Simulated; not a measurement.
# Yb2CuAg3, PBE: a self-consistent calculation at fixed positions

Program: an electronic-structure code (development build), plane waves with its own PAW datasets. The cell is a crystal's, with a point defect. It was generated, and needn't be a real material.

## Input

Lengths are in Å, energies in eV and positions fractional. Keys for the starting density, mixing and convergence are left out.

```yaml
crystal:
  lattice:
    - [-2.216209, 3.437664, 3.988924]
    - [4.438999, -0.010646, 0.01313]
    - [2.199745, 3.405588, -3.970043]
  atoms:
    - { symbol: Yb, position: [0.776662, 0.553698, 0.693505] }
    - { symbol: Yb, position: [0.144578, 0.404606, 0.264123] }
    - { symbol: Cu, position: [0.213538, 0.124555, 0.895496] }
    - { symbol: Ag, position: [0.594544, 0.157007, 0.247766] }
    - { symbol: Ag, position: [0.797617, 0.833701, 0.131486] }
    - { symbol: Ag, position: [0.383567, 0.92121, 0.700502] }
kpoints:
  mp_grid: { grid: [4, 5, 4], shift: [0.0, 0.0, 0.0] }
magnetization:
  spin_polarized: false
scf:
  occupations: { method: fermi_dirac, width: 0.0125 }
  lower_state_search: "off"
hamiltonian:
  pseudopotentials: { kind: paw }
  xc: pbe
basis:
  ecutwfc: 420
```

## Result

- Free energy: -56987.0652 eV per cell, -9497.8442 eV per atom (its zero depends on the PAW datasets)
- Energy extrapolated to zero smearing: -56987.0634 eV per cell
- Valence electrons: 124
- k-points at the start of the run: 42
- Spin: not polarised

Electrons near each atom are the smooth valence density's integral over a sphere (radii in Å: Yb 1.40, Cu 1.40, Ag 1.40). The spheres may overlap, only waves up to 11 Å⁻¹ are summed, and the values aren't ionic charges.

| Atom | Electrons |
|---|---|
| Yb 1 | 22.06 |
| Yb 2 | 22.11 |
| Cu 3 | 18.70 |
| Ag 4 | 18.31 |
| Ag 5 | 18.33 |
| Ag 6 | 18.28 |

Long-wave Fourier components of the smooth valence density, as its integral over the cell times exp(-iG·r), in electrons:

| h k l | d, Å | Re | Im |
|---|---|---|---|
| 1 0 0 | 5.207 | -0.89 | 1.18 |
| 0 0 1 | 5.178 | 11.0 | -3.53 |
| 1 0 -1 | 3.986 | 1.38 | 3.00 |
| 0 1 0 | 3.888 | 6.87 | -8.28 |
| 1 -1 -1 | 3.869 | -17.4 | -0.67 |
| 1 -1 0 | 3.732 | 2.10 | -13.9 |
| 0 1 1 | 3.716 | -1.17 | 0.66 |
| 1 0 1 | 3.422 | 11.7 | -12.1 |
| 1 1 0 | 2.729 | -41.2 | -11.4 |
| 0 1 -1 | 2.727 | 30.0 | -7.85 |
| 2 -1 -1 | 2.722 | -26.5 | -0.91 |
| 1 -1 -2 | 2.707 | 25.5 | -4.14 |
| 2 0 0 | 2.603 | -33.9 | -8.55 |
| 0 0 2 | 2.589 | -43.8 | -12.0 |

This state isn't known to be the ground state.
